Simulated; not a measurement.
# Ga3Mg3La3, PBE +U: a self-consistent calculation at fixed positions

Program: an electronic-structure code (development build), plane waves with its own PAW datasets. The cell matches entry 7222781 of the Crystallography Open Database, at 1.041 times its volume per atom.

## Input

Lengths are in Å, energies in eV and positions fractional. Keys for the starting density, mixing and convergence are left out.

```yaml
crystal:
  lattice:
    - [7.704137, 0.0, 0.0]
    - [-3.852068, 6.671983, 0.0]
    - [0.0, 0.0, 4.65775]
  atoms:
    - { symbol: Ga, position: [0.3333, 0.6667, 0.5] }
    - { symbol: Ga, position: [0.6667, 0.3333, 0.5] }
    - { symbol: Ga, position: [0.0, 0.0, 0.0] }
    - { symbol: Mg, position: [0.2415, 0.0, 0.5] }
    - { symbol: Mg, position: [0.7585, 0.7585, 0.5] }
    - { symbol: Mg, position: [0.0, 0.2415, 0.5] }
    - { symbol: La, position: [0.57829, 0.0, 0.0] }
    - { symbol: La, position: [0.42171, 0.42171, 0.0] }
    - { symbol: La, position: [0.0, 0.57829, 0.0] }
kpoints:
  mp_grid: { grid: [3, 3, 4], shift: [0.0, 0.0, 0.0] }
magnetization:
  spin_polarized: false
scf:
  occupations: { method: fermi_dirac }
  lower_state_search: "off"
hamiltonian:
  pseudopotentials: { kind: paw }
  xc: pbe
  hubbard:
    projectors: all-electron-ortho-atomic
    sites: [{ species: Ga, l: d, u_eff: 9.06 }]
basis:
  ecutwfc: 420
```

## Result

- Free energy: -35874.9923 eV per cell, -3986.1103 eV per atom (its zero depends on the PAW datasets)
- Energy extrapolated to zero smearing: -35874.9150 eV per cell
- Valence electrons: 102
- k-points at the start of the run: 12
- Spin: not polarised

Electrons near each atom are the smooth valence density's integral over a sphere (radii in Å: Ga 1.40, Mg 1.40, La 1.40). The spheres may overlap, only waves up to 11 Å⁻¹ are summed, and the values aren't ionic charges.

| Atom | Electrons |
|---|---|
| Ga 1 | 11.97 |
| Ga 2 | 11.97 |
| Ga 3 | 11.92 |
| Mg 4 | 8.88 |
| Mg 5 | 8.88 |
| Mg 6 | 8.88 |
| La 7 | 8.18 |
| La 8 | 8.18 |
| La 9 | 8.18 |

Eigenvalues of the Hubbard occupation matrices (for one spin):

- Ga 1 3d: 1.00 1.00 1.00 1.00 1.00
- Ga 2 3d: 1.00 1.00 1.00 1.00 1.00
- Ga 3 3d: 1.00 1.00 1.00 1.00 1.00

Long-wave Fourier components of the smooth valence density, as its integral over the cell times exp(-iG·r), in electrons:

| h k l | d, Å | Re | Im |
|---|---|---|---|
| 0 1 0 | 6.672 | 3.40 | 0.00 |
| 1 0 0 | 6.672 | 3.40 | 0.00 |
| 1 -1 0 | 6.672 | 3.39 | 0.00 |
| 0 0 1 | 4.658 | -15.5 | 0.00 |
| 1 1 0 | 3.852 | 17.2 | -4.76 |
| 1 -2 0 | 3.852 | 17.2 | -4.76 |
| 2 -1 0 | 3.852 | 17.2 | 4.76 |
| 0 1 1 | 3.819 | 7.58 | 0.00 |
| 0 1 -1 | 3.819 | 7.58 | 0.00 |
| 1 0 1 | 3.819 | 7.58 | 0.00 |
| 1 0 -1 | 3.819 | 7.58 | 0.00 |
| 1 -1 1 | 3.819 | 7.59 | 0.00 |
| 1 -1 -1 | 3.819 | 7.59 | 0.00 |
| 0 2 0 | 3.336 | 2.43 | 0.00 |

This state isn't known to be the ground state.
